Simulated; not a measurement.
# BaAlGeH, PBE: a self-consistent calculation at fixed positions

Program: an electronic-structure code (development build), plane waves with its own PAW datasets. The cell is strained, with displaced atoms. It was generated, and needn't be a real material.

## Input

Lengths are in Å, energies in eV and positions fractional. Keys for the starting density, mixing and convergence are left out.

```yaml
crystal:
  lattice:
    - [2.21285, 3.854494, -0.014129]
    - [-2.200384, 3.847296, -0.016437]
    - [0.002771, -0.021186, 5.335241]
  atoms:
    - { symbol: Ba, position: [0.963924, 0.070133, 0.99431] }
    - { symbol: Al, position: [0.669877, 0.623821, 0.538395] }
    - { symbol: Ge, position: [0.351418, 0.299897, 0.468609] }
    - { symbol: H, position: [0.700307, 0.60759, 0.86517] }
kpoints:
  mp_grid: { grid: [5, 5, 4], shift: [0.0, 0.0, 0.5] }
magnetization:
  spin_polarized: false
scf:
  occupations: { method: fermi_dirac }
  lower_state_search: "off"
hamiltonian:
  pseudopotentials: { kind: paw }
  xc: pbe
basis:
  ecutwfc: 420
```

## Result

- Free energy: -10799.5277 eV per cell, -2699.8819 eV per atom (its zero depends on the PAW datasets)
- Energy extrapolated to zero smearing: -10799.5254 eV per cell
- Valence electrons: 28
- k-points at the start of the run: 50
- Spin: not polarised

Electrons near each atom are the smooth valence density's integral over a sphere (radii in Å: Ba 1.40, Al 1.40, Ge 1.40, H 0.66). The spheres may overlap, only waves up to 11 Å⁻¹ are summed, and the values aren't ionic charges.

| Atom | Electrons |
|---|---|
| Ba 1 | 7.40 |
| Al 2 | 2.15 |
| Ge 3 | 12.98 |
| H 4 | 0.71 |

Long-wave Fourier components of the smooth valence density, as its integral over the cell times exp(-iG·r), in electrons:

| h k l | d, Å | Re | Im |
|---|---|---|---|
| 0 0 1 | 5.335 | -6.41 | -1.04 |
| 1 1 0 | 3.851 | -2.19 | 6.15 |
| 1 0 0 | 3.834 | -2.54 | -6.04 |
| 0 1 0 | 3.824 | -0.38 | -11.3 |
| 1 1 -1 | 3.134 | 6.92 | -9.68 |
| 1 0 -1 | 3.118 | 11.8 | 7.60 |
| 0 1 -1 | 3.115 | 8.56 | 7.50 |
| 1 1 1 | 3.111 | 11.5 | -7.61 |
| 1 0 1 | 3.109 | 7.14 | 9.65 |
| 0 1 1 | 3.101 | 4.00 | 7.78 |
| 0 0 2 | 2.668 | 11.0 | 4.22 |
| 2 1 0 | 2.222 | 9.92 | -0.15 |
| 1 2 0 | 2.216 | 9.12 | 1.70 |
| 1 -1 0 | 2.207 | 9.03 | -1.87 |

This state isn't known to be the ground state.
